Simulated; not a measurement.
# Sb3Lu, PBE: a self-consistent calculation at fixed positions

Program: an electronic-structure code (development build), plane waves with its own PAW datasets. The cell is a known structure type with other elements put in, at an estimated volume. It was generated, and needn't be a real material.

## Input

Lengths are in Å, energies in eV and positions fractional. Keys for the starting density, mixing and convergence are left out.

```yaml
crystal:
  lattice:
    - [4.631967, 0.0, 0.0]
    - [0.0, 4.631967, 0.0]
    - [0.0, 0.0, 4.631967]
  atoms:
    - { symbol: Sb, position: [0.0, 0.5, 0.5] }
    - { symbol: Sb, position: [0.5, 0.0, 0.5] }
    - { symbol: Sb, position: [0.5, 0.5, 0.0] }
    - { symbol: Lu, position: [0.0, 0.0, 0.0] }
kpoints:
  mp_grid: { grid: [4, 4, 4], shift: [0.0, 0.0, 0.0] }
magnetization:
  spin_polarized: false
scf:
  occupations: { method: fermi_dirac }
  lower_state_search: "off"
hamiltonian:
  pseudopotentials: { kind: paw }
  xc: pbe
basis:
  ecutwfc: 420
```

## Result

- Free energy: -34186.8312 eV per cell, -8546.7078 eV per atom (its zero depends on the PAW datasets)
- Energy extrapolated to zero smearing: -34186.7967 eV per cell
- Valence electrons: 70
- k-points at the start of the run: 10
- Spin: not polarised

Electrons near each atom are the smooth valence density's integral over a sphere (radii in Å: Sb 1.40, Lu 1.40). The spheres may overlap, only waves up to 11 Å⁻¹ are summed, and the values aren't ionic charges.

| Atom | Electrons |
|---|---|
| Sb 1 | 13.10 |
| Sb 2 | 13.10 |
| Sb 3 | 13.10 |
| Lu 4 | 22.80 |

Long-wave Fourier components of the smooth valence density, as its integral over the cell times exp(-iG·r), in electrons:

| h k l | d, Å | Re | Im |
|---|---|---|---|
| 0 0 1 | 4.632 | 9.08 | 0.00 |
| 0 1 0 | 4.632 | 9.08 | 0.00 |
| 1 0 0 | 4.632 | 9.08 | 0.00 |
| 0 1 1 | 3.275 | 8.42 | 0.00 |
| 0 1 -1 | 3.275 | 8.42 | 0.00 |
| 1 0 1 | 3.275 | 8.42 | 0.00 |
| 1 0 -1 | 3.275 | 8.42 | 0.00 |
| 1 1 0 | 3.275 | 8.42 | 0.00 |
| 1 -1 0 | 3.275 | 8.42 | 0.00 |
| 1 1 1 | 2.674 | 39.9 | 0.00 |
| 1 1 -1 | 2.674 | 39.9 | 0.00 |
| 1 -1 1 | 2.674 | 39.9 | 0.00 |
| 1 -1 -1 | 2.674 | 39.9 | 0.00 |
| 0 0 2 | 2.316 | 35.1 | 0.00 |

This state isn't known to be the ground state.
